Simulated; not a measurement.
# Dy2S6Ta2, r2SCAN: a self-consistent calculation at fixed positions

Program: an electronic-structure code (development build), plane waves with its own PAW datasets. The cell is a known structure type with other elements put in, then strained and with its atoms displaced. It was generated, and needn't be a real material.

## Input

Lengths are in Å, energies in eV and positions fractional. Keys for the starting density, mixing and convergence are left out.

```yaml
crystal:
  lattice:
    - [6.670523, 0.004476, -0.007799]
    - [-3.331386, 5.78484, -0.007339]
    - [-0.006544, -0.010888, 5.61978]
  atoms:
    - { symbol: Dy, position: [0.343179, 0.670906, 0.751062] }
    - { symbol: Dy, position: [0.668821, 0.33002, 0.250169] }
    - { symbol: S, position: [0.172036, 0.344828, 0.250637] }
    - { symbol: S, position: [0.831417, 0.164554, 0.752959] }
    - { symbol: S, position: [0.66173, 0.830879, 0.245521] }
    - { symbol: S, position: [0.822157, 0.657174, 0.757844] }
    - { symbol: S, position: [0.164844, 0.826827, 0.257059] }
    - { symbol: S, position: [0.337172, 0.170455, 0.758256] }
    - { symbol: Ta, position: [0.001409, 0.000851, 0.994585] }
    - { symbol: Ta, position: [0.996364, 0.996992, 0.493341] }
kpoints:
  mp_grid: { grid: [3, 3, 3], shift: [0.5, 0.0, 0.0] }
magnetization:
  spin_polarized: false
scf:
  occupations: { method: fermi_dirac }
  lower_state_search: standard
hamiltonian:
  pseudopotentials: { kind: paw }
  xc: r2scan
basis:
  ecutwfc: 500
```

## Result

- Free energy: -46564.2922 eV per cell, -4656.4292 eV per atom (its zero depends on the PAW datasets)
- Energy extrapolated to zero smearing: -46563.8957 eV per cell
- Valence electrons: 102
- k-points at the start of the run: 14
- Spin: not polarised

Electrons near each atom are the smooth valence density's integral over a sphere (radii in Å: Dy 1.40, S 1.32, Ta 1.40). The spheres may overlap, only waves up to 11 Å⁻¹ are summed, and the values aren't ionic charges.

| Atom | Electrons |
|---|---|
| Dy 1 | 17.66 |
| Dy 2 | 17.66 |
| S 3 | 5.51 |
| S 4 | 5.57 |
| S 5 | 5.56 |
| S 6 | 5.53 |
| S 7 | 5.55 |
| S 8 | 5.55 |
| Ta 9 | 11.61 |
| Ta 10 | 11.55 |

Long-wave Fourier components of the smooth valence density, as its integral over the cell times exp(-iG·r), in electrons:

| h k l | d, Å | Re | Im |
|---|---|---|---|
| 0 1 0 | 5.787 | 8.76 | 0.33 |
| 1 0 0 | 5.783 | 7.52 | 0.94 |
| 1 -1 0 | 5.776 | 8.61 | 0.83 |
| 0 0 1 | 5.620 | 0.58 | -0.09 |
| 0 1 -1 | 4.039 | 19.0 | -0.45 |
| 1 0 -1 | 4.038 | -18.6 | 1.19 |
| 1 -1 -1 | 4.028 | 19.2 | -1.18 |
| 1 -1 1 | 4.028 | -18.7 | 1.14 |
| 0 1 1 | 4.024 | -19.1 | -0.03 |
| 1 0 1 | 4.022 | 18.2 | -1.27 |
| 1 1 0 | 3.342 | 35.5 | -0.73 |
| 1 -2 0 | 3.338 | 35.5 | -0.82 |
| 2 -1 0 | 3.335 | 35.4 | -1.65 |
| 0 2 0 | 2.893 | -7.91 | 0.16 |

This state isn't known to be the ground state.
